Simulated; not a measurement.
# Yb2In6, PBE +U: a self-consistent calculation at fixed positions

Program: an electronic-structure code (development build), plane waves with its own PAW datasets. The cell matches entry 2310955 of the Crystallography Open Database, at 0.989 times its volume per atom.

## Input

Lengths are in Å, energies in eV and positions fractional. Keys for the starting density, mixing and convergence are left out.

```yaml
crystal:
  lattice:
    - [4.5999039, 4.5999039, 0.0]
    - [4.5999039, -4.5999039, 0.0]
    - [0.0, 0.0, 4.5999039]
  atoms:
    - { symbol: Yb, position: [0.0, 0.0, 0.0] }
    - { symbol: Yb, position: [0.5, 0.5, 0.0] }
    - { symbol: In, position: [0.25, 0.75, 0.5] }
    - { symbol: In, position: [0.75, 0.25, 0.5] }
    - { symbol: In, position: [0.25, 0.25, 0.5] }
    - { symbol: In, position: [0.75, 0.75, 0.5] }
    - { symbol: In, position: [0.0, 0.5, 0.0] }
    - { symbol: In, position: [0.5, 0.0, 0.0] }
kpoints:
  mp_grid: { grid: [3, 3, 4], shift: [0.5, 0.5, 0.0] }
magnetization:
  spin_polarized: true
scf:
  occupations: { method: fermi_dirac }
hamiltonian:
  pseudopotentials: { kind: paw }
  xc: pbe
  hubbard:
    projectors: all-electron-ortho-atomic
    sites: [{ species: Yb, l: f, u_eff: 4.51 }]
basis:
  ecutwfc: 420
```

## Result

- Free energy: -61179.0663 eV per cell, -7647.3833 eV per atom (its zero depends on the PAW datasets)
- Energy extrapolated to zero smearing: -61178.9855 eV per cell
- Valence electrons: 126
- k-points at the start of the run: 19 (the crystal's symmetry wasn't imposed)
- Spin: collinear, with every site's spin moment under 0.01 μB

Electrons near each atom are the smooth valence density's integral over a sphere (radii in Å: Yb 1.40, In 1.40). The spheres may overlap, only waves up to 11 Å⁻¹ are summed, and the values aren't ionic charges.

| Atom | Electrons |
|---|---|
| Yb 1 | 22.16 |
| Yb 2 | 22.16 |
| In 3 | 11.48 |
| In 4 | 11.48 |
| In 5 | 11.48 |
| In 6 | 11.48 |
| In 7 | 11.49 |
| In 8 | 11.49 |

Long-wave Fourier components of the smooth valence density, as its integral over the cell times exp(-iG·r), in electrons:

| h k l | d, Å | Re | Im |
|---|---|---|---|
| 0 0 1 | 4.600 | 20.0 | 0.00 |
| 1 1 0 | 4.600 | 19.9 | 0.00 |
| 1 -1 0 | 4.600 | 19.9 | 0.00 |
| 0 2 0 | 3.253 | 18.3 | 0.00 |
| 1 1 1 | 3.253 | 18.3 | 0.00 |
| 1 1 -1 | 3.253 | 18.3 | 0.00 |
| 1 -1 1 | 3.253 | 18.3 | 0.00 |
| 1 -1 -1 | 3.253 | 18.3 | 0.00 |
| 2 0 0 | 3.253 | 18.3 | 0.00 |
| 0 2 1 | 2.656 | 70.7 | 0.00 |
| 0 2 -1 | 2.656 | 70.7 | 0.00 |
| 2 0 1 | 2.656 | 70.7 | 0.00 |
| 2 0 -1 | 2.656 | 70.7 | 0.00 |
| 0 0 2 | 2.300 | 61.5 | 0.00 |

This state isn't known to be the ground state.
